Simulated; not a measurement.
# Zn4Sr2, PBE: a self-consistent calculation at fixed positions

Program: an electronic-structure code (development build), plane waves with its own PAW datasets. The cell is a known structure type with other elements put in, then strained and with its atoms displaced. It was generated, and needn't be a real material.

## Input

Lengths are in Å, energies in eV and positions fractional. Keys for the starting density, mixing and convergence are left out.

```yaml
crystal:
  lattice:
    - [2.219263, 3.864994, 0.023011]
    - [-2.229309, 3.870794, -0.008429]
    - [0.050915, 0.013634, 7.232388]
  atoms:
    - { symbol: Zn, position: [0.368451, 0.330756, 0.451851] }
    - { symbol: Zn, position: [0.657221, 0.652709, 0.944188] }
    - { symbol: Zn, position: [0.317775, 0.312591, 0.042801] }
    - { symbol: Zn, position: [0.687675, 0.662478, 0.553955] }
    - { symbol: Sr, position: [0.997357, 0.983755, 0.239972] }
    - { symbol: Sr, position: [0.991587, 0.995104, 0.756508] }
kpoints:
  mp_grid: { grid: [5, 5, 3], shift: [0.5, 0.0, 0.0] }
magnetization:
  spin_polarized: false
scf:
  occupations: { method: fermi_dirac }
  lower_state_search: "off"
hamiltonian:
  pseudopotentials: { kind: paw }
  xc: pbe
basis:
  ecutwfc: 420
```

## Result

- Free energy: -20364.5437 eV per cell, -3394.0906 eV per atom (its zero depends on the PAW datasets)
- Energy extrapolated to zero smearing: -20364.4560 eV per cell
- Valence electrons: 68
- k-points at the start of the run: 38
- Spin: not polarised

Electrons near each atom are the smooth valence density's integral over a sphere (radii in Å: Zn 1.40, Sr 1.40). The spheres may overlap, only waves up to 11 Å⁻¹ are summed, and the values aren't ionic charges.

| Atom | Electrons |
|---|---|
| Zn 1 | 11.29 |
| Zn 2 | 11.35 |
| Zn 3 | 11.34 |
| Zn 4 | 11.30 |
| Sr 5 | 8.17 |
| Sr 6 | 8.19 |

Long-wave Fourier components of the smooth valence density, as its integral over the cell times exp(-iG·r), in electrons:

| h k l | d, Å | Re | Im |
|---|---|---|---|
| 0 0 1 | 7.232 | 0.95 | 1.27 |
| 1 1 0 | 3.868 | -6.73 | 0.65 |
| 0 1 0 | 3.861 | -6.84 | -0.41 |
| 1 0 0 | 3.852 | -7.35 | 1.51 |
| 0 0 2 | 3.616 | 18.6 | 0.45 |
| 0 1 -1 | 3.420 | 10.3 | 0.30 |
| 1 0 1 | 3.420 | -8.36 | -2.42 |
| 1 1 1 | 3.416 | 9.01 | -3.20 |
| 1 1 -1 | 3.405 | -10.6 | -2.40 |
| 0 1 1 | 3.391 | -8.30 | -1.88 |
| 1 0 -1 | 3.380 | 11.1 | -2.34 |
| 1 0 2 | 2.655 | -20.6 | -2.93 |
| 0 1 -2 | 2.653 | -20.4 | -1.14 |
| 1 1 2 | 2.646 | -20.6 | 1.96 |

This state isn't known to be the ground state.
